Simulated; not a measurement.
# S2Cl8Sm4, PBE: a self-consistent calculation at fixed positions

Program: an electronic-structure code (development build), plane waves with its own PAW datasets. The cell is strained, with displaced atoms. It was generated, and needn't be a real material.

## Input

Lengths are in Å, energies in eV and positions fractional. Keys for the starting density, mixing and convergence are left out.

```yaml
crystal:
  lattice:
    - [-0.008081, 6.469563, -0.009801]
    - [7.689455, -3.244384, 0.00215]
    - [0.997868, 0.009413, -6.960668]
  atoms:
    - { symbol: S, position: [0.945745, 0.001754, 0.741238] }
    - { symbol: S, position: [0.075301, 0.995632, 0.234959] }
    - { symbol: Cl, position: [0.304109, 0.808851, 0.911326] }
    - { symbol: Cl, position: [0.458157, 0.176611, 0.573067] }
    - { symbol: Cl, position: [0.6927, 0.170181, 0.064871] }
    - { symbol: Cl, position: [0.506232, 0.835095, 0.41347] }
    - { symbol: Cl, position: [0.134467, 0.432323, 0.684079] }
    - { symbol: Cl, position: [0.705439, 0.563368, 0.829788] }
    - { symbol: Cl, position: [0.852978, 0.537724, 0.326154] }
    - { symbol: Cl, position: [0.315064, 0.45678, 0.178988] }
    - { symbol: Sm, position: [0.315579, 0.206962, 0.916874] }
    - { symbol: Sm, position: [0.110725, 0.785004, 0.56396] }
    - { symbol: Sm, position: [0.68281, 0.785601, 0.069224] }
    - { symbol: Sm, position: [0.89664, 0.209407, 0.437675] }
kpoints:
  mp_grid: { grid: [3, 3, 3], shift: [0.0, 0.5, 0.0] }
magnetization:
  spin_polarized: false
scf:
  occupations: { method: fermi_dirac }
  lower_state_search: "off"
hamiltonian:
  pseudopotentials: { kind: paw }
  xc: pbe
basis:
  ecutwfc: 420
```

## Result

- Free energy: -43429.4346 eV per cell, -3102.1025 eV per atom (its zero depends on the PAW datasets)
- Energy extrapolated to zero smearing: -43427.8275 eV per cell
- Valence electrons: 132
- k-points at the start of the run: 14
- Spin: not polarised

Electrons near each atom are the smooth valence density's integral over a sphere (radii in Å: S 1.32, Cl 1.28, Sm 1.40). The spheres may overlap, only waves up to 11 Å⁻¹ are summed, and the values aren't ionic charges.

| Atom | Electrons |
|---|---|
| S 1 | 5.40 |
| S 2 | 5.36 |
| Cl 3 | 6.24 |
| Cl 4 | 6.25 |
| Cl 5 | 6.23 |
| Cl 6 | 6.26 |
| Cl 7 | 6.24 |
| Cl 8 | 6.23 |
| Cl 9 | 6.22 |
| Cl 10 | 6.22 |
| Sm 11 | 13.59 |
| Sm 12 | 13.59 |
| Sm 13 | 13.57 |
| Sm 14 | 13.56 |

Long-wave Fourier components of the smooth valence density, as its integral over the cell times exp(-iG·r), in electrons:

| h k l | d, Å | Re | Im |
|---|---|---|---|
| 0 1 0 | 7.607 | 11.6 | 0.12 |
| 0 0 1 | 6.960 | -0.33 | 1.58 |
| 1 -1 0 | 5.960 | 6.14 | -0.34 |
| 1 0 0 | 5.947 | 6.75 | -1.96 |
| 0 1 1 | 5.543 | 1.42 | 2.18 |
| 0 1 -1 | 4.806 | -2.41 | 1.00 |
| 1 0 1 | 4.658 | -7.87 | 3.03 |
| 1 -1 -1 | 4.650 | 9.25 | -0.45 |
| 1 -1 1 | 4.413 | 37.7 | 1.45 |
| 1 0 -1 | 4.396 | -38.5 | 0.71 |
| 1 -2 0 | 3.997 | -3.44 | 1.15 |
| 1 1 0 | 3.986 | -3.99 | -2.15 |
| 0 2 0 | 3.804 | -25.9 | -1.36 |
| 1 -2 -1 | 3.644 | 26.9 | -3.39 |

This state isn't known to be the ground state.
